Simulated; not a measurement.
# Si4Gd4Co2, PBE: a self-consistent calculation at fixed positions

Program: an electronic-structure code (development build), plane waves with its own PAW datasets. The cell is strained, with displaced atoms. It was generated, and needn't be a real material.

## Input

Lengths are in Å, energies in eV and positions fractional. Keys for the starting density, mixing and convergence are left out.

```yaml
crystal:
  lattice:
    - [-0.039064, 3.997881, -0.030177]
    - [5.081554, -2.048503, 0.001628]
    - [-0.361077, 2.066345, -8.755239]
  atoms:
    - { symbol: Si, position: [0.36757, 0.265926, 0.564708] }
    - { symbol: Si, position: [0.687535, 0.748364, 0.428611] }
    - { symbol: Gd, position: [0.200342, 0.27199, 0.890048] }
    - { symbol: Gd, position: [0.807001, 0.712235, 0.0948] }
    - { symbol: Gd, position: [0.010059, 0.684332, 0.679571] }
    - { symbol: Gd, position: [0.998591, 0.320147, 0.324899] }
    - { symbol: Co, position: [0.245327, 0.917967, 0.367317] }
    - { symbol: Co, position: [0.755974, 0.083018, 0.62479] }
    - { symbol: Si, position: [0.506274, 0.876438, 0.878514] }
    - { symbol: Si, position: [0.506259, 0.129743, 0.111626] }
kpoints:
  mp_grid: { grid: [5, 4, 2], shift: [0.5, 0.0, 0.5] }
magnetization:
  spin_polarized: false
scf:
  occupations: { method: fermi_dirac }
  lower_state_search: "off"
hamiltonian:
  pseudopotentials: { kind: paw }
  xc: pbe
basis:
  ecutwfc: 420
```

## Result

- Free energy: -50102.6418 eV per cell, -5010.2642 eV per atom (its zero depends on the PAW datasets)
- Energy extrapolated to zero smearing: -50101.1154 eV per cell
- Valence electrons: 122
- k-points at the start of the run: 20
- Spin: not polarised

Electrons near each atom are the smooth valence density's integral over a sphere (radii in Å: Si 1.40, Gd 1.40, Co 1.39). The spheres may overlap, only waves up to 11 Å⁻¹ are summed, and the values aren't ionic charges.

| Atom | Electrons |
|---|---|
| Si 1 | 3.70 |
| Si 2 | 3.90 |
| Gd 3 | 16.06 |
| Gd 4 | 16.01 |
| Gd 5 | 16.03 |
| Gd 6 | 16.02 |
| Co 7 | 17.09 |
| Co 8 | 17.05 |
| Si 9 | 3.69 |
| Si 10 | 3.63 |

Long-wave Fourier components of the smooth valence density, as its integral over the cell times exp(-iG·r), in electrons:

| h k l | d, Å | Re | Im |
|---|---|---|---|
| 0 0 1 | 8.740 | -11.8 | 0.95 |
| 0 1 0 | 5.058 | 12.5 | -0.25 |
| 0 1 -1 | 4.448 | -18.0 | 0.61 |
| 0 0 2 | 4.370 | -6.99 | 1.29 |
| 0 1 1 | 4.311 | -10.0 | 1.44 |
| 1 -1 1 | 3.679 | 19.8 | -0.92 |
| 1 -1 0 | 3.639 | -2.07 | -1.75 |
| 1 0 1 | 3.614 | -10.0 | 0.03 |
| 1 0 0 | 3.613 | 28.1 | -0.40 |
| 0 1 -2 | 3.368 | -17.1 | -0.16 |
| 0 1 2 | 3.249 | 23.6 | 1.25 |
| 1 -1 2 | 3.188 | 7.16 | 1.30 |
| 1 0 2 | 3.120 | 30.9 | 3.88 |
| 1 0 -1 | 3.119 | -0.43 | 0.17 |

This state isn't known to be the ground state.
